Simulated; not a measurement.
# Ir2Bi4, PBE: a self-consistent calculation at fixed positions

Program: an electronic-structure code (development build), plane waves with its own PAW datasets. The cell is a known structure type with other elements put in, at an estimated volume. It was generated, and needn't be a real material.

## Input

Lengths are in Å, energies in eV and positions fractional. Keys for the starting density, mixing and convergence are left out.

```yaml
crystal:
  lattice:
    - [-3.147774, 3.147774, 2.692695]
    - [3.147774, -3.147774, 2.692695]
    - [3.147774, 3.147774, -2.692695]
  atoms:
    - { symbol: Ir, position: [0.25, 0.25, 0.0] }
    - { symbol: Ir, position: [0.75, 0.75, 0.0] }
    - { symbol: Bi, position: [0.6529, 0.1529, 0.8058] }
    - { symbol: Bi, position: [0.1529, 0.3471, 0.5] }
    - { symbol: Bi, position: [0.3471, 0.8471, 0.1942] }
    - { symbol: Bi, position: [0.8471, 0.6529, 0.5] }
kpoints:
  mp_grid: { grid: [5, 5, 4], shift: [0.0, 0.0, 0.0] }
magnetization:
  spin_polarized: false
scf:
  occupations: { method: fermi_dirac }
  lower_state_search: "off"
hamiltonian:
  pseudopotentials: { kind: paw }
  xc: pbe
basis:
  ecutwfc: 420
```

## Result

- Free energy: -73450.3051 eV per cell, -12241.7175 eV per atom (its zero depends on the PAW datasets)
- Energy extrapolated to zero smearing: -73450.2561 eV per cell
- Valence electrons: 94
- k-points at the start of the run: 33
- Spin: not polarised

Electrons near each atom are the smooth valence density's integral over a sphere (radii in Å: Ir 1.40, Bi 1.40). The spheres may overlap, only waves up to 11 Å⁻¹ are summed, and the values aren't ionic charges.

| Atom | Electrons |
|---|---|
| Ir 1 | 16.48 |
| Ir 2 | 16.48 |
| Bi 3 | 13.24 |
| Bi 4 | 13.24 |
| Bi 5 | 13.24 |
| Bi 6 | 13.24 |

Long-wave Fourier components of the smooth valence density, as its integral over the cell times exp(-iG·r), in electrons:

| h k l | d, Å | Re | Im |
|---|---|---|---|
| 0 0 1 | 4.452 | 12.2 | 0.00 |
| 1 -1 0 | 4.452 | 12.2 | 0.00 |
| 1 -1 1 | 3.148 | 9.62 | 0.00 |
| 1 -1 -1 | 3.148 | 9.62 | 0.00 |
| 1 1 -1 | 2.693 | 9.86 | 0.00 |
| 0 1 1 | 2.495 | 19.4 | 0.00 |
| 0 1 -2 | 2.495 | -19.4 | 0.00 |
| 1 0 1 | 2.495 | -19.4 | 0.00 |
| 1 0 -2 | 2.495 | 19.4 | 0.00 |
| 1 -2 0 | 2.495 | -19.4 | 0.00 |
| 1 -2 1 | 2.495 | 19.4 | 0.00 |
| 2 -1 0 | 2.495 | 19.4 | 0.00 |
| 2 -1 -1 | 2.495 | -19.4 | 0.00 |
| 0 2 -1 | 2.304 | -21.9 | 0.00 |

This state isn't known to be the ground state.
